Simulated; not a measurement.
# CuBaNa2O2, a composed functional: a self-consistent calculation at fixed positions

Program: an electronic-structure code (development build), plane waves with its own PAW datasets. The cell is a known structure type with other elements put in, at an estimated volume. It was generated, and needn't be a real material.

## Input

Lengths are in Å, energies in eV and positions fractional. Keys for the starting density, mixing and convergence are left out.

```yaml
crystal:
  lattice:
    - [0.0, 4.358647, 0.0]
    - [4.358647, 0.0, 0.0]
    - [2.179324, 2.179324, -5.485328]
  atoms:
    - { symbol: Cu, position: [0.0, 0.0, 0.0], spin: 0.7 }
    - { symbol: Ba, position: [0.581, 0.581, 0.838] }
    - { symbol: Na, position: [0.266, 0.766, 0.468] }
    - { symbol: Na, position: [0.766, 0.266, 0.468] }
    - { symbol: O, position: [0.833, 0.833, 0.334] }
    - { symbol: O, position: [0.159, 0.159, 0.682] }
  symmetry: { detect: false, time_reversal: true }
kpoints:
  mp_grid: { grid: [5, 5, 4], shift: [0, 0, 0] }
magnetization:
  spin_polarized: true
scf:
  occupations: { method: fermi_dirac }
hamiltonian:
  pseudopotentials: { kind: paw }
  xc: { exchange: pbe, correlation: pbe, exx: { coeff: 0.424 } }
basis:
  ecutwfc: 420
```

## Result

- Free energy: -16688.6441 eV per cell, -2781.4407 eV per atom (its zero depends on the PAW datasets)
- Valence electrons: 59
- Spin: collinear
- Total spin moment of the cell: about 1.0 μB

Electrons near each atom are the smooth valence density's integral over a sphere (radii in Å: Cu 1.40, Ba 1.40, Na 1.40, O 0.95). The spheres may overlap, only waves up to 11 Å⁻¹ are summed, and the values aren't ionic charges. The spin moments are the program's own, from other spheres that don't overlap.

| Atom | Electrons | Spin moment, μB |
|---|---|---|
| Cu 1 | 19.42 | -0.10 |
| Ba 2 | 7.44 | 0.15 |
| Na 3 | 8.46 | 0.01 |
| Na 4 | 8.46 | 0.01 |
| O 5 | 5.71 | 0.03 |
| O 6 | 5.71 | 0.04 |

Long-wave Fourier components of the smooth valence density, as its integral over the cell times exp(-iG·r), in electrons:

| h k l | d, Å | Re | Im |
|---|---|---|---|
| 0 0 1 | 5.485 | 0.17 | 3.00 |
| 0 1 1 | 4.051 | 17.2 | -2.76 |
| 1 0 1 | 4.051 | 17.3 | -2.78 |
| 0 1 0 | 4.051 | 17.2 | 2.76 |
| 1 0 0 | 4.051 | 17.3 | 2.78 |
| 1 -1 0 | 3.082 | 14.0 | 0.00 |
| 1 1 1 | 3.082 | 14.0 | 0.00 |
| 0 1 2 | 2.801 | 5.21 | -2.35 |
| 1 0 2 | 2.801 | 5.26 | -2.39 |
| 0 1 -1 | 2.801 | 5.21 | 2.35 |
| 1 0 -1 | 2.801 | 5.26 | 2.39 |
| 0 0 2 | 2.743 | 19.8 | 8.23 |
| 1 1 2 | 2.687 | 23.7 | 5.06 |
| 1 -1 1 | 2.687 | 23.7 | 5.06 |

This state isn't known to be the ground state.
